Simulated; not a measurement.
# V2P2Se2, PBE: a self-consistent calculation at fixed positions

Program: an electronic-structure code (development build), plane waves with its own PAW datasets. The cell is a known structure type with other elements put in, then strained and with its atoms displaced. It was generated, and needn't be a real material.

## Input

Lengths are in Å, energies in eV and positions fractional. Keys for the starting density, mixing and convergence are left out.

```yaml
crystal:
  lattice:
    - [-0.021216, 0.113888, 4.547235]
    - [3.485878, 0.076002, -0.015437]
    - [1.88486, 5.997271, -2.138162]
  atoms:
    - { symbol: V, position: [0.606709, 0.90653, 0.210858] }
    - { symbol: V, position: [0.367924, 0.118836, 0.762386] }
    - { symbol: P, position: [0.226801, 0.477805, 0.00994] }
    - { symbol: P, position: [0.771435, 0.495072, 0.972769] }
    - { symbol: Se, position: [0.222609, 0.818226, 0.405919] }
    - { symbol: Se, position: [0.755872, 0.196054, 0.567405] }
kpoints:
  mp_grid: { grid: [4, 5, 3], shift: [0.0, 0.0, 0.0] }
magnetization:
  spin_polarized: false
scf:
  occupations: { method: fermi_dirac }
  lower_state_search: "off"
hamiltonian:
  pseudopotentials: { kind: paw }
  xc: pbe
basis:
  ecutwfc: 420
```

## Result

- Free energy: -18276.7336 eV per cell, -3046.1223 eV per atom (its zero depends on the PAW datasets)
- Energy extrapolated to zero smearing: -18276.6704 eV per cell
- Valence electrons: 68
- k-points at the start of the run: 31
- Spin: not polarised

Electrons near each atom are the smooth valence density's integral over a sphere (radii in Å: V 1.40, P 1.39, Se 1.40). The spheres may overlap, only waves up to 11 Å⁻¹ are summed, and the values aren't ionic charges.

| Atom | Electrons |
|---|---|
| V 1 | 12.36 |
| V 2 | 12.28 |
| P 3 | 5.03 |
| P 4 | 4.98 |
| Se 5 | 15.09 |
| Se 6 | 15.08 |

Long-wave Fourier components of the smooth valence density, as its integral over the cell times exp(-iG·r), in electrons:

| h k l | d, Å | Re | Im |
|---|---|---|---|
| 0 0 1 | 6.006 | -13.6 | -1.37 |
| 1 0 0 | 4.320 | -11.4 | -1.00 |
| 1 0 -1 | 4.182 | -4.45 | -0.17 |
| 0 1 1 | 3.385 | 11.8 | -0.48 |
| 0 1 0 | 3.307 | 18.3 | -1.89 |
| 1 0 1 | 3.080 | -3.28 | -0.38 |
| 0 0 2 | 3.003 | -0.77 | -0.36 |
| 1 0 -2 | 2.933 | -7.93 | 0.87 |
| 1 -1 -1 | 2.779 | 4.32 | -0.54 |
| 1 1 0 | 2.750 | 3.61 | 0.43 |
| 0 1 2 | 2.687 | -22.7 | -2.71 |
| 0 1 -1 | 2.573 | -24.2 | 3.02 |
| 1 1 1 | 2.564 | -20.2 | -2.12 |
| 1 -1 -2 | 2.527 | -19.7 | 1.05 |

This state isn't known to be the ground state.
